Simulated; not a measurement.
# Ge4S4, a composed functional: a self-consistent calculation at fixed positions

Program: an electronic-structure code (development build), plane waves with its own PAW datasets. The cell matches entry 9008784 of the Crystallography Open Database, at 0.998 times its volume per atom.

## Input

Lengths are in Å, energies in eV and positions fractional. Keys for the starting density, mixing and convergence are left out.

```yaml
crystal:
  lattice:
    - [4.29741407, 0.0, 0.0]
    - [0.0, 10.43372161, 0.0]
    - [0.0, 0.0, 3.64780497]
  atoms:
    - { symbol: Ge, position: [0.106, 0.121, 0.25] }
    - { symbol: Ge, position: [0.894, 0.879, 0.75] }
    - { symbol: Ge, position: [0.606, 0.379, 0.75] }
    - { symbol: Ge, position: [0.394, 0.621, 0.25] }
    - { symbol: S, position: [0.503, 0.852, 0.25] }
    - { symbol: S, position: [0.497, 0.148, 0.75] }
    - { symbol: S, position: [0.003, 0.648, 0.75] }
    - { symbol: S, position: [0.997, 0.352, 0.25] }
kpoints:
  mp_grid: { grid: [4, 2, 5], shift: [0.5, 0.0, 0.5] }
magnetization:
  spin_polarized: false
scf:
  occupations: { method: fermi_dirac }
  lower_state_search: "off"
hamiltonian:
  pseudopotentials: { kind: paw }
  xc: { exchange: r2scan, correlation: pbe }
basis:
  ecutwfc: 500
```

## Result

- Free energy: -20834.5169 eV per cell, -2604.3146 eV per atom (its zero depends on the PAW datasets)
- Energy extrapolated to zero smearing: -20834.5168 eV per cell
- Valence electrons: 80
- k-points at the start of the run: 12
- Spin: not polarised

Electrons near each atom are the smooth valence density's integral over a sphere (radii in Å: Ge 1.40, S 1.32). The spheres may overlap, only waves up to 11 Å⁻¹ are summed, and the values aren't ionic charges.

| Atom | Electrons |
|---|---|
| Ge 1 | 12.67 |
| Ge 2 | 12.67 |
| Ge 3 | 12.67 |
| Ge 4 | 12.67 |
| S 5 | 5.37 |
| S 6 | 5.37 |
| S 7 | 5.37 |
| S 8 | 5.37 |

Long-wave Fourier components of the smooth valence density, as its integral over the cell times exp(-iG·r), in electrons:

| h k l | d, Å | Re | Im |
|---|---|---|---|
| 0 2 0 | 5.217 | -2.63 | 0.00 |
| 1 1 0 | 3.974 | 16.1 | 0.00 |
| 1 -1 0 | 3.974 | 16.1 | 0.00 |
| 1 2 0 | 3.317 | -25.0 | 0.00 |
| 1 -2 0 | 3.317 | 25.0 | 0.00 |
| 0 2 1 | 2.990 | -28.2 | 0.00 |
| 0 2 -1 | 2.990 | 28.2 | 0.00 |
| 1 0 1 | 2.781 | -22.3 | 0.00 |
| 1 0 -1 | 2.781 | 22.3 | 0.00 |
| 1 3 0 | 2.704 | -10.2 | 0.00 |
| 1 -3 0 | 2.704 | -10.2 | 0.00 |
| 1 1 1 | 2.687 | -26.4 | 0.00 |
| 1 1 -1 | 2.687 | 26.4 | 0.00 |
| 1 -1 1 | 2.687 | 26.4 | 0.00 |

This state isn't known to be the ground state.
